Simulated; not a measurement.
# Mg2Cd6, PBE: a self-consistent calculation at fixed positions

Program: an electronic-structure code (development build), plane waves with its own PAW datasets. The cell is disordered. It was generated, and needn't be a real material.

## Input

Lengths are in Å, energies in eV and positions fractional. Keys for the starting density, mixing and convergence are left out.

```yaml
crystal:
  lattice:
    - [5.858331, -0.40589, 0.465085]
    - [-0.116758, 5.512638, -0.287648]
    - [-0.878776, 0.370389, 5.415021]
  atoms:
    - { symbol: Mg, position: [0.912493, 0.094548, 0.435276] }
    - { symbol: Mg, position: [0.98955, 0.790746, 0.834059] }
    - { symbol: Cd, position: [0.446248, 0.815636, 0.720026] }
    - { symbol: Cd, position: [0.525728, 0.341104, 0.506369] }
    - { symbol: Cd, position: [0.720628, 0.226163, 0.974532] }
    - { symbol: Cd, position: [0.298354, 0.949157, 0.231885] }
    - { symbol: Cd, position: [0.67868, 0.692612, 0.176223] }
    - { symbol: Cd, position: [0.192274, 0.281516, 0.847064] }
kpoints:
  mp_grid: { grid: [3, 4, 4], shift: [0.0, 0.0, 0.0] }
magnetization:
  spin_polarized: false
scf:
  occupations: { method: fermi_dirac }
  lower_state_search: "off"
hamiltonian:
  pseudopotentials: { kind: paw }
  xc: pbe
basis:
  ecutwfc: 420
```

## Result

- Free energy: -53373.0346 eV per cell, -6671.6293 eV per atom (its zero depends on the PAW datasets)
- Energy extrapolated to zero smearing: -53372.9835 eV per cell
- Valence electrons: 140
- k-points at the start of the run: 26
- Spin: not polarised

Electrons near each atom are the smooth valence density's integral over a sphere (radii in Å: Mg 1.40, Cd 1.40). The spheres may overlap, only waves up to 11 Å⁻¹ are summed, and the values aren't ionic charges.

| Atom | Electrons |
|---|---|
| Mg 1 | 8.99 |
| Mg 2 | 8.98 |
| Cd 3 | 18.79 |
| Cd 4 | 18.84 |
| Cd 5 | 18.82 |
| Cd 6 | 18.85 |
| Cd 7 | 18.85 |
| Cd 8 | 18.80 |

Long-wave Fourier components of the smooth valence density, as its integral over the cell times exp(-iG·r), in electrons:

| h k l | d, Å | Re | Im |
|---|---|---|---|
| 1 0 0 | 5.844 | -27.8 | 2.07 |
| 0 1 0 | 5.497 | 16.5 | -7.69 |
| 0 0 1 | 5.478 | 12.7 | 6.02 |
| 1 -1 0 | 4.203 | 5.54 | -6.95 |
| 1 0 -1 | 4.176 | -0.73 | 2.64 |
| 0 1 1 | 3.902 | 13.1 | -5.55 |
| 0 1 -1 | 3.858 | -8.99 | 8.31 |
| 1 0 1 | 3.838 | 26.0 | 10.1 |
| 1 1 0 | 3.831 | 7.45 | -20.7 |
| 1 -1 -1 | 3.452 | 10.8 | 10.2 |
| 1 -1 1 | 3.228 | -24.5 | -0.76 |
| 1 1 -1 | 3.212 | 0.44 | -3.78 |
| 1 1 1 | 3.071 | -28.3 | -9.62 |
| 2 0 0 | 2.922 | -8.43 | -5.16 |

This state isn't known to be the ground state.
